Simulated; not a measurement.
# Ge6Gd2, PBE: a self-consistent calculation at fixed positions

Program: an electronic-structure code (development build), plane waves with its own PAW datasets. The cell is a known structure type with other elements put in, then strained and with its atoms displaced. It was generated, and needn't be a real material.

## Input

Lengths are in Å, energies in eV and positions fractional. Keys for the starting density, mixing and convergence are left out.

```yaml
crystal:
  lattice:
    - [-3.977624, 0.100755, -0.093546]
    - [0.101882, -4.144293, 0.013703]
    - [0.185802, 2.037852, 10.40701]
  atoms:
    - { symbol: Ge, position: [0.490351, 0.903168, 0.828488], spin: 0.0 }
    - { symbol: Ge, position: [0.985045, 0.254406, 0.542646], spin: 0.0 }
    - { symbol: Gd, position: [0.519972, 0.79878, 0.544884], spin: 7.0 }
    - { symbol: Ge, position: [0.506398, 0.169638, 0.309891], spin: 0.0 }
    - { symbol: Gd, position: [0.989081, 0.977424, 0.01046], spin: -7.0 }
    - { symbol: Ge, position: [0.994447, 0.648133, 0.247667], spin: 0.0 }
    - { symbol: Ge, position: [0.501725, 0.559635, 0.092675], spin: 0.0 }
    - { symbol: Ge, position: [0.981281, 0.376765, 0.779363], spin: 0.0 }
kpoints:
  mp_grid: { grid: [5, 5, 2], shift: [0.0, 0.5, 0.0] }
magnetization:
  spin_polarized: true
scf:
  occupations: { method: fermi_dirac }
hamiltonian:
  pseudopotentials: { kind: paw }
  xc: pbe
basis:
  ecutwfc: 420
```

## Result

- Free energy: -44435.5139 eV per cell, -5554.4392 eV per atom (its zero depends on the PAW datasets)
- Energy extrapolated to zero smearing: -44435.4382 eV per cell
- Valence electrons: 120
- k-points at the start of the run: 26
- Spin: collinear
- Total spin moment of the cell: about 0.1 μB

Electrons near each atom are the smooth valence density's integral over a sphere (radii in Å: Ge 1.40, Gd 1.40). The spheres may overlap, only waves up to 11 Å⁻¹ are summed, and the values aren't ionic charges. The spin moments are the program's own, from other spheres that don't overlap.

| Atom | Electrons | Spin moment, μB |
|---|---|---|
| Ge 1 | 12.91 | 0.01 |
| Ge 2 | 13.14 | -0.02 |
| Gd 3 | 15.84 | 6.85 |
| Ge 4 | 12.64 | 0.01 |
| Gd 5 | 15.92 | -6.87 |
| Ge 6 | 12.89 | 0.00 |
| Ge 7 | 13.02 | 0.02 |
| Ge 8 | 12.77 | 0.01 |

Long-wave Fourier components of the smooth valence density, as its integral over the cell times exp(-iG·r), in electrons:

| h k l | d, Å | Re | Im |
|---|---|---|---|
| 0 0 1 | 10.405 | 2.98 | -1.07 |
| 0 0 2 | 5.203 | 3.14 | -4.64 |
| 0 1 0 | 4.064 | 5.99 | 4.82 |
| 0 1 -1 | 4.057 | -2.36 | 1.80 |
| 1 0 0 | 3.971 | 0.05 | 5.09 |
| 1 0 -1 | 3.768 | 5.85 | -6.60 |
| 1 0 1 | 3.654 | 4.66 | 3.06 |
| 0 1 1 | 3.563 | 4.88 | 16.7 |
| 0 1 -2 | 3.548 | 6.84 | -8.47 |
| 0 0 3 | 3.468 | -12.4 | 8.89 |
| 1 0 -2 | 3.229 | -1.43 | 4.75 |
| 1 0 2 | 3.089 | 0.97 | -1.98 |
| 0 1 2 | 2.942 | 20.8 | 17.2 |
| 0 1 -3 | 2.928 | 15.6 | -19.0 |

This state isn't known to be the ground state.
